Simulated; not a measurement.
# ZrF6Ca2, revPBE0: a self-consistent calculation at fixed positions

Program: an electronic-structure code (development build), plane waves with its own PAW datasets. The cell is a known structure type with other elements put in, at an estimated volume. It was generated, and needn't be a real material.

## Input

Lengths are in Å, energies in eV and positions fractional. Keys for the starting density, mixing and convergence are left out.

```yaml
crystal:
  lattice:
    - [2.734836, 4.736871, 0.0]
    - [-2.734836, 4.736871, 0.0]
    - [0.0, 0.0, 5.122904]
  atoms:
    - { symbol: Zr, position: [0.0, 0.0, 0.0] }
    - { symbol: F, position: [0.6724, 0.3276, 0.255] }
    - { symbol: F, position: [0.0, 0.6724, 0.255] }
    - { symbol: F, position: [0.3276, 0.0, 0.255] }
    - { symbol: F, position: [0.0, 0.3276, 0.745] }
    - { symbol: F, position: [0.3276, 0.6724, 0.745] }
    - { symbol: F, position: [0.6724, 0.0, 0.745] }
    - { symbol: Ca, position: [0.3333, 0.3334, 0.5] }
    - { symbol: Ca, position: [0.6667, 0.6666, 0.5] }
kpoints:
  mp_grid: { grid: [3, 3, 2], shift: [0, 0, 0] }
magnetization:
  spin_polarized: false
scf:
  occupations: { method: gaussian, width: 0.0101 }
hamiltonian:
  pseudopotentials: { kind: paw }
  xc: revpbe0
basis:
  ecutwfc: 420
```

## Result

The hybrid ran on the mesh above. Its free energy and density were then corrected to a 4×4×4 mesh, by adding the change that a revPBE run showed between the two meshes.

- Free energy: -12697.7895 eV per cell, -1410.8655 eV per atom (its zero depends on the PAW datasets)
- Valence electrons: 74
- k-points at the start of the run: 8
- Spin: not polarised

Electrons near each atom are the smooth valence density's integral over a sphere (radii in Å: Zr 1.40, F 0.96, Ca 1.40). The spheres may overlap, only waves up to 11 Å⁻¹ are summed, and the values aren't ionic charges.

| Atom | Electrons |
|---|---|
| Zr 1 | 10.12 |
| F 2 | 6.80 |
| F 3 | 6.80 |
| F 4 | 6.80 |
| F 5 | 6.80 |
| F 6 | 6.80 |
| F 7 | 6.80 |
| Ca 8 | 8.70 |
| Ca 9 | 8.70 |

Long-wave Fourier components of the smooth valence density, as its integral over the cell times exp(-iG·r), in electrons:

| h k l | d, Å | Re | Im |
|---|---|---|---|
| 0 0 1 | 5.123 | -7.58 | 0.00 |
| 0 1 0 | 4.737 | 1.92 | 0.00 |
| 1 0 0 | 4.737 | 1.93 | 0.00 |
| 1 1 0 | 4.737 | 1.93 | 0.00 |
| 0 1 1 | 3.478 | 13.2 | 0.00 |
| 0 1 -1 | 3.478 | 13.2 | 0.00 |
| 1 0 1 | 3.478 | 13.2 | 0.00 |
| 1 0 -1 | 3.478 | 13.2 | 0.00 |
| 1 1 1 | 3.478 | 13.2 | 0.00 |
| 1 1 -1 | 3.478 | 13.2 | 0.00 |
| 1 2 0 | 2.735 | -0.07 | 0.00 |
| 1 -1 0 | 2.735 | -0.07 | 0.00 |
| 2 1 0 | 2.735 | -0.07 | 0.00 |
| 0 0 2 | 2.562 | -15.2 | 0.00 |

This state isn't known to be the ground state.
